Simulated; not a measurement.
# W4Mg2Al6, r2SCAN: a self-consistent calculation at fixed positions

Program: an electronic-structure code (development build), plane waves with its own PAW datasets. The cell is a known structure type with other elements put in, then strained and with its atoms displaced. It was generated, and needn't be a real material.

## Input

Lengths are in Å, energies in eV and positions fractional. Keys for the starting density, mixing and convergence are left out.

```yaml
crystal:
  lattice:
    - [5.591377, -0.004278, 0.062891]
    - [-2.799393, 4.955749, -0.006369]
    - [0.100114, 0.046094, 8.941581]
  atoms:
    - { symbol: W, position: [0.290088, 0.580711, 0.079634] }
    - { symbol: W, position: [0.70189, 0.310987, 0.526413] }
    - { symbol: W, position: [0.270033, 0.561267, 0.431358] }
    - { symbol: W, position: [0.657789, 0.295804, 0.958176] }
    - { symbol: Mg, position: [0.991897, 0.049236, 0.990471] }
    - { symbol: Mg, position: [0.017601, 0.021339, 0.522506] }
    - { symbol: Al, position: [0.809941, 0.636771, 0.249251] }
    - { symbol: Al, position: [0.15042, 0.859616, 0.738719] }
    - { symbol: Al, position: [0.436654, 0.252956, 0.258534] }
    - { symbol: Al, position: [0.168017, 0.318152, 0.762357] }
    - { symbol: Al, position: [0.812885, 0.123043, 0.2471] }
    - { symbol: Al, position: [0.699232, 0.846946, 0.750689] }
kpoints:
  mp_grid: { grid: [4, 4, 2], shift: [0.5, 0.0, 0.0] }
magnetization:
  spin_polarized: false
scf:
  occupations: { method: fermi_dirac }
  lower_state_search: "off"
hamiltonian:
  pseudopotentials: { kind: paw }
  xc: r2scan
basis:
  ecutwfc: 500
```

## Result

- Free energy: -48671.4682 eV per cell, -4055.9557 eV per atom (its zero depends on the PAW datasets)
- Energy extrapolated to zero smearing: -48671.3120 eV per cell
- Valence electrons: 94
- k-points at the start of the run: 16
- Spin: not polarised

Electrons near each atom are the smooth valence density's integral over a sphere (radii in Å: W 1.40, Mg 1.40, Al 1.40). The spheres may overlap, only waves up to 11 Å⁻¹ are summed, and the values aren't ionic charges.

| Atom | Electrons |
|---|---|
| W 1 | 11.90 |
| W 2 | 11.98 |
| W 3 | 11.96 |
| W 4 | 11.88 |
| Mg 5 | 9.26 |
| Mg 6 | 9.25 |
| Al 7 | 2.14 |
| Al 8 | 2.03 |
| Al 9 | 2.34 |
| Al 10 | 2.05 |
| Al 11 | 2.08 |
| Al 12 | 2.01 |

Long-wave Fourier components of the smooth valence density, as its integral over the cell times exp(-iG·r), in electrons:

| h k l | d, Å | Re | Im |
|---|---|---|---|
| 0 0 1 | 8.940 | -0.64 | -4.26 |
| 0 1 0 | 4.953 | -8.72 | -15.5 |
| 1 -1 0 | 4.872 | -1.94 | 8.64 |
| 1 0 0 | 4.865 | 4.89 | -1.04 |
| 0 0 2 | 4.470 | 38.4 | -0.23 |
| 0 1 1 | 4.352 | 7.39 | 8.80 |
| 1 0 1 | 4.318 | -12.7 | 3.36 |
| 0 1 -1 | 4.314 | -4.57 | -10.3 |
| 1 -1 1 | 4.304 | 10.6 | 3.15 |
| 1 -1 -1 | 4.252 | -8.30 | -0.06 |
| 1 0 -1 | 4.230 | 6.18 | -2.25 |
| 0 1 2 | 3.336 | 2.62 | -14.2 |
| 1 0 2 | 3.333 | 4.62 | 0.94 |
| 1 -1 2 | 3.318 | 1.72 | 0.48 |

This state isn't known to be the ground state.
